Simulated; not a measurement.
# Se4Tl2Fe2, r2SCAN: a self-consistent calculation at fixed positions

Program: an electronic-structure code (development build), plane waves with its own PAW datasets. The cell is strained, with displaced atoms. It was generated, and needn't be a real material.

## Input

Lengths are in Å, energies in eV and positions fractional. Keys for the starting density, mixing and convergence are left out.

```yaml
crystal:
  lattice:
    - [0.052676, 5.330363, -0.05368]
    - [5.968599, -2.607741, -0.112806]
    - [3.507196, 0.093495, -6.422863]
  atoms:
    - { symbol: Se, position: [0.535807, 0.071079, 0.705355] }
    - { symbol: Se, position: [0.464722, 0.924047, 0.297424] }
    - { symbol: Tl, position: [0.173947, 0.347255, 0.373709] }
    - { symbol: Tl, position: [0.834926, 0.654016, 0.63237] }
    - { symbol: Fe, position: [0.244506, 0.000296, 0.998791] }
    - { symbol: Fe, position: [0.750391, 0.997455, 0.00197] }
    - { symbol: Se, position: [0.181626, 0.354008, 0.914505] }
    - { symbol: Se, position: [0.822204, 0.648005, 0.094559] }
kpoints:
  mp_grid: { grid: [4, 4, 3], shift: [0.0, 0.0, 0.0] }
magnetization:
  spin_polarized: false
scf:
  occupations: { method: tetrahedron }
  lower_state_search: "off"
hamiltonian:
  pseudopotentials: { kind: paw }
  xc: r2scan
basis:
  ecutwfc: 500
```

## Result

- Free energy: -53802.3942 eV per cell, -6725.2993 eV per atom (its zero depends on the PAW datasets)
- Valence electrons: 122
- k-points at the start of the run: 26
- Spin: not polarised

Electrons near each atom are the smooth valence density's integral over a sphere (radii in Å: Se 1.40, Tl 1.40, Fe 1.40). The spheres may overlap, only waves up to 11 Å⁻¹ are summed, and the values aren't ionic charges.

| Atom | Electrons |
|---|---|
| Se 1 | 15.00 |
| Se 2 | 15.00 |
| Tl 3 | 11.13 |
| Tl 4 | 11.13 |
| Fe 5 | 15.90 |
| Fe 6 | 15.89 |
| Se 7 | 15.09 |
| Se 8 | 15.13 |

Long-wave Fourier components of the smooth valence density, as the integral over the cell of the density times exp(-iG·r), in electrons:

| h k l | d, Å | Re | Im |
|---|---|---|---|
| 0 0 1 | 6.339 | 30.5 | -0.41 |
| 0 1 1 | 5.624 | 27.0 | 0.34 |
| 0 1 0 | 5.195 | 24.7 | 0.72 |
| 1 0 0 | 4.756 | -4.84 | -0.36 |
| 1 -1 0 | 4.727 | -4.34 | 0.18 |
| 1 0 1 | 4.352 | 6.64 | -0.06 |
| 1 -1 -1 | 4.241 | 6.75 | 0.59 |
| 0 1 2 | 3.628 | 26.1 | -1.19 |
| 1 -1 1 | 3.457 | 16.3 | -0.47 |
| 1 0 -1 | 3.422 | 13.6 | 0.00 |
| 0 1 -1 | 3.292 | 1.75 | -0.39 |
| 1 1 1 | 3.227 | -18.4 | 0.39 |
| 0 0 2 | 3.169 | 13.4 | -0.31 |
| 1 -2 -1 | 3.163 | -17.6 | -0.39 |

This state isn't known to be the ground state. Spin polarisation was switched off, and a magnetic state may lie much lower.
